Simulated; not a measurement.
# Zr8O16, PBE +U: a self-consistent calculation at fixed positions

Program: an electronic-structure code (development build), plane waves with its own PAW datasets. The cell is a crystal's, with a point defect. It was generated, and needn't be a real material.

## Input

Lengths are in Å, energies in eV and positions fractional. Keys for the starting density, mixing and convergence are left out.

```yaml
crystal:
  lattice:
    - [0.0, 5.07722262, 5.07722262]
    - [5.07722262, 0.0, 5.07722262]
    - [5.07722262, 5.07722262, 0.0]
  atoms:
    - { symbol: Zr, position: [0.007939345, 0.007939345, 0.007939345] }
    - { symbol: Zr, position: [0.007939345, 0.007939345, 0.476181964] }
    - { symbol: Zr, position: [0.007939345, 0.476181964, 0.007939345] }
    - { symbol: Zr, position: [0.0, 0.5, 0.5] }
    - { symbol: Zr, position: [0.476181964, 0.007939345, 0.007939345] }
    - { symbol: Zr, position: [0.5, 0.0, 0.5] }
    - { symbol: Zr, position: [0.5, 0.5, 0.0] }
    - { symbol: Zr, position: [0.5, 0.5, 0.5] }
    - { symbol: O, position: [0.125, 0.125, 0.125] }
    - { symbol: O, position: [0.125, 0.125, 0.625] }
    - { symbol: O, position: [0.125, 0.625, 0.125] }
    - { symbol: O, position: [0.125, 0.625, 0.625] }
    - { symbol: O, position: [0.625, 0.125, 0.125] }
    - { symbol: O, position: [0.625, 0.125, 0.625] }
    - { symbol: O, position: [0.625, 0.625, 0.125] }
    - { symbol: O, position: [0.625, 0.625, 0.625] }
    - { symbol: O, position: [0.375, 0.375, 0.375] }
    - { symbol: O, position: [0.375, 0.375, 0.875] }
    - { symbol: O, position: [0.375, 0.875, 0.375] }
    - { symbol: O, position: [0.375, 0.875, 0.875] }
    - { symbol: O, position: [0.875, 0.375, 0.375] }
    - { symbol: O, position: [0.875, 0.375, 0.875] }
    - { symbol: O, position: [0.875, 0.875, 0.375] }
    - { symbol: O, position: [0.875, 0.875, 0.875], spin: 1.0 }
kpoints:
  mp_grid: { grid: [3, 3, 3], shift: [0.0, 0.0, 0.0] }
magnetization:
  spin_polarized: true
scf:
  occupations: { method: gaussian, width: 0.0196 }
hamiltonian:
  pseudopotentials: { kind: paw }
  xc: pbe
  hubbard:
    projectors: all-electron-ortho-atomic
    sites: [{ species: O, l: p, u_eff: 6.98 }]
basis:
  ecutwfc: 420
total_charge: 1
```

## Result

- Free energy: -42556.5222 eV per cell, -1773.1884 eV per atom (its zero depends on the PAW datasets)
- Energy extrapolated to zero smearing: -42556.5222 eV per cell
- Valence electrons: 191
- k-points at the start of the run: 14 (the crystal's symmetry wasn't imposed)
- Spin: collinear
- Total spin moment of the cell: about 1.1 μB

Electrons near each atom are the smooth valence density's integral over a sphere (radii in Å: Zr 1.40, O 0.95). The spheres may overlap, only waves up to 11 Å⁻¹ are summed, and the values aren't ionic charges. The spin moments are the program's own, from other spheres that don't overlap.

| Atom | Electrons | Spin moment, μB |
|---|---|---|
| Zr 1 | 10.06 | 0.00 |
| Zr 2 | 10.06 | 0.00 |
| Zr 3 | 10.06 | 0.00 |
| Zr 4 | 9.99 | 0.00 |
| Zr 5 | 10.06 | 0.00 |
| Zr 6 | 9.99 | 0.00 |
| Zr 7 | 9.99 | 0.00 |
| Zr 8 | 9.99 | 0.00 |
| O 9 | 6.03 | 0.01 |
| O 10 | 5.86 | 0.07 |
| O 11 | 5.87 | 0.00 |
| O 12 | 5.87 | 0.00 |
| O 13 | 5.87 | 0.00 |
| O 14 | 5.87 | 0.00 |
| O 15 | 5.86 | 0.07 |
| O 16 | 5.89 | 0.00 |
| O 17 | 5.89 | 0.01 |
| O 18 | 5.91 | 0.00 |
| O 19 | 5.91 | 0.00 |
| O 20 | 5.91 | 0.00 |
| O 21 | 5.91 | 0.00 |
| O 22 | 5.91 | 0.00 |
| O 23 | 5.91 | 0.00 |
| O 24 | 5.57 | 0.81 |

Long-wave Fourier components of the smooth valence density, as its integral over the cell times exp(-iG·r), in electrons:

| h k l | d, Å | Re | Im |
|---|---|---|---|
| 0 0 1 | 5.863 | -0.12 | -2.85 |
| 0 1 0 | 5.863 | -0.12 | -2.85 |
| 1 0 0 | 5.863 | -0.12 | -2.85 |
| 1 1 1 | 5.863 | 0.12 | -2.85 |
| 0 1 1 | 5.077 | 0.00 | -3.59 |
| 1 0 1 | 5.077 | 0.00 | -3.59 |
| 1 1 0 | 5.077 | 0.00 | -3.46 |
| 0 1 -1 | 3.590 | 0.04 | 0.00 |
| 1 0 -1 | 3.590 | 0.04 | 0.00 |
| 1 1 2 | 3.590 | 0.10 | 0.00 |
| 1 -1 0 | 3.590 | -0.10 | 0.00 |
| 1 2 1 | 3.590 | -0.04 | 0.00 |
| 2 1 1 | 3.590 | -0.04 | 0.00 |
| 0 1 2 | 3.062 | -0.08 | -0.78 |

This state isn't known to be the ground state.
